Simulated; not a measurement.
# Tl2S2, a composed functional: a self-consistent calculation at fixed positions

Program: an electronic-structure code (development build), plane waves with its own PAW datasets. The cell is a known structure type with other elements put in, then strained and with its atoms displaced. It was generated, and needn't be a real material.

## Input

Lengths are in Å, energies in eV and positions fractional. Keys for the starting density, mixing and convergence are left out.

```yaml
crystal:
  lattice:
    - [2.982379, 2.828203, -0.001944]
    - [3.006315, -2.853446, 0.062898]
    - [0.861575, 0.185223, -16.171237]
  atoms:
    - { symbol: Tl, position: [0.760984, 0.668606, 0.598005] }
    - { symbol: Tl, position: [0.338443, 0.280613, 0.399472] }
    - { symbol: S, position: [0.264094, 0.283067, 0.562402] }
    - { symbol: S, position: [0.726269, 0.782595, 0.437632] }
kpoints:
  mp_grid: { grid: [5, 4, 2], shift: [0.5, 0.0, 0.0] }
magnetization:
  spin_polarized: false
scf:
  occupations: { method: fermi_dirac }
  lower_state_search: "off"
hamiltonian:
  pseudopotentials: { kind: paw }
  xc: { exchange: r2scan, correlation: pbe }
basis:
  ecutwfc: 500
```

## Result

- Free energy: -24725.0106 eV per cell, -6181.2526 eV per atom (its zero depends on the PAW datasets)
- Energy extrapolated to zero smearing: -24724.9657 eV per cell
- Valence electrons: 38
- k-points at the start of the run: 22
- Spin: not polarised

Electrons near each atom are the smooth valence density's integral over a sphere (radii in Å: Tl 1.40, S 1.32). The spheres may overlap, only waves up to 11 Å⁻¹ are summed, and the values aren't ionic charges.

| Atom | Electrons |
|---|---|
| Tl 1 | 11.20 |
| Tl 2 | 11.19 |
| S 3 | 5.25 |
| S 4 | 5.24 |

Long-wave Fourier components of the smooth valence density, as its integral over the cell times exp(-iG·r), in electrons:

| h k l | d, Å | Re | Im |
|---|---|---|---|
| 0 0 1 | 16.176 | -31.4 | -0.17 |
| 0 0 2 | 8.088 | 15.1 | 0.12 |
| 0 0 3 | 5.392 | 2.58 | 0.14 |
| 0 1 0 | 4.139 | -6.11 | -0.94 |
| 1 0 0 | 4.100 | -5.00 | 1.24 |
| 0 0 4 | 4.044 | -14.3 | -0.45 |
| 0 1 1 | 4.023 | -1.80 | -1.40 |
| 1 0 1 | 4.019 | -2.52 | 2.09 |
| 0 1 -1 | 3.998 | 11.5 | 2.73 |
| 1 0 -1 | 3.931 | 10.6 | -4.17 |
| 1 0 2 | 3.727 | 7.93 | -4.27 |
| 0 1 2 | 3.704 | 7.93 | 3.28 |
| 0 1 -2 | 3.665 | -11.6 | -3.31 |
| 1 0 -2 | 3.591 | -11.2 | 5.31 |

This state isn't known to be the ground state.
